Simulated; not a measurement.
# Br6TlCs2, a composed functional: a self-consistent calculation at fixed positions

Program: an electronic-structure code (development build), plane waves with its own PAW datasets. The cell is disordered. It was generated, and needn't be a real material.

## Input

Lengths are in Å, energies in eV and positions fractional. Keys for the starting density, mixing and convergence are left out.

```yaml
crystal:
  lattice:
    - [5.742666, 0.275123, 1.388869]
    - [0.210144, 8.402462, -1.148205]
    - [-4.111221, 0.874632, 5.495366]
  atoms:
    - { symbol: Br, position: [0.906626, 0.666915, 0.527955] }
    - { symbol: Br, position: [0.464012, 0.143277, 0.629941] }
    - { symbol: Br, position: [0.432355, 0.463906, 0.66711] }
    - { symbol: Br, position: [0.275484, 0.477958, 0.246406] }
    - { symbol: Br, position: [0.937932, 0.452093, 0.845736] }
    - { symbol: Br, position: [0.33785, 0.647402, 0.941778] }
    - { symbol: Tl, position: [0.497723, 0.89897, 0.33871] }
    - { symbol: Cs, position: [0.847045, 0.857941, 0.985728] }
    - { symbol: Cs, position: [0.838859, 0.264608, 0.360113] }
kpoints:
  mp_grid: { grid: [4, 2, 3], shift: [0.5, 0.0, 0.0] }
magnetization:
  spin_polarized: false
scf:
  occupations: { method: fermi_dirac }
  lower_state_search: "off"
hamiltonian:
  pseudopotentials: { kind: paw }
  xc:
    exchange: { pbe: { weight: 1.0, kappa: 1.057, mu: 0.1427 } }
    correlation: lyp
basis:
  ecutwfc: 420
```

## Result

- Free energy: -38942.4423 eV per cell, -4326.9380 eV per atom (its zero depends on the PAW datasets)
- Energy extrapolated to zero smearing: -38942.3640 eV per cell
- Valence electrons: 73
- k-points at the start of the run: 12
- Spin: not polarised

Electrons near each atom are the smooth valence density's integral over a sphere (radii in Å: Br 1.40, Tl 1.40, Cs 1.40). The spheres may overlap, only waves up to 11 Å⁻¹ are summed, and the values aren't ionic charges.

| Atom | Electrons |
|---|---|
| Br 1 | 6.08 |
| Br 2 | 6.09 |
| Br 3 | 6.01 |
| Br 4 | 6.02 |
| Br 5 | 6.06 |
| Br 6 | 6.11 |
| Tl 7 | 11.19 |
| Cs 8 | 6.68 |
| Cs 9 | 6.68 |

Long-wave Fourier components of the smooth valence density, as its integral over the cell times exp(-iG·r), in electrons:

| h k l | d, Å | Re | Im |
|---|---|---|---|
| 0 1 0 | 8.475 | -7.87 | 6.80 |
| 0 0 1 | 6.385 | -7.22 | -2.56 |
| 1 0 0 | 5.455 | -7.97 | 1.88 |
| 1 0 -1 | 5.268 | 8.13 | -5.74 |
| 0 1 1 | 5.148 | -0.82 | -1.48 |
| 0 1 -1 | 5.053 | -5.80 | 15.4 |
| 1 1 0 | 4.679 | -8.25 | 6.34 |
| 1 1 -1 | 4.526 | 13.0 | 1.79 |
| 1 -1 0 | 4.500 | -9.42 | 8.42 |
| 1 -1 -1 | 4.424 | -5.99 | -0.02 |
| 0 2 0 | 4.238 | 4.00 | 7.50 |
| 0 2 1 | 3.562 | 11.1 | 3.72 |
| 1 0 1 | 3.530 | 6.41 | 1.44 |
| 0 2 -1 | 3.500 | -7.11 | 0.90 |

This state isn't known to be the ground state.
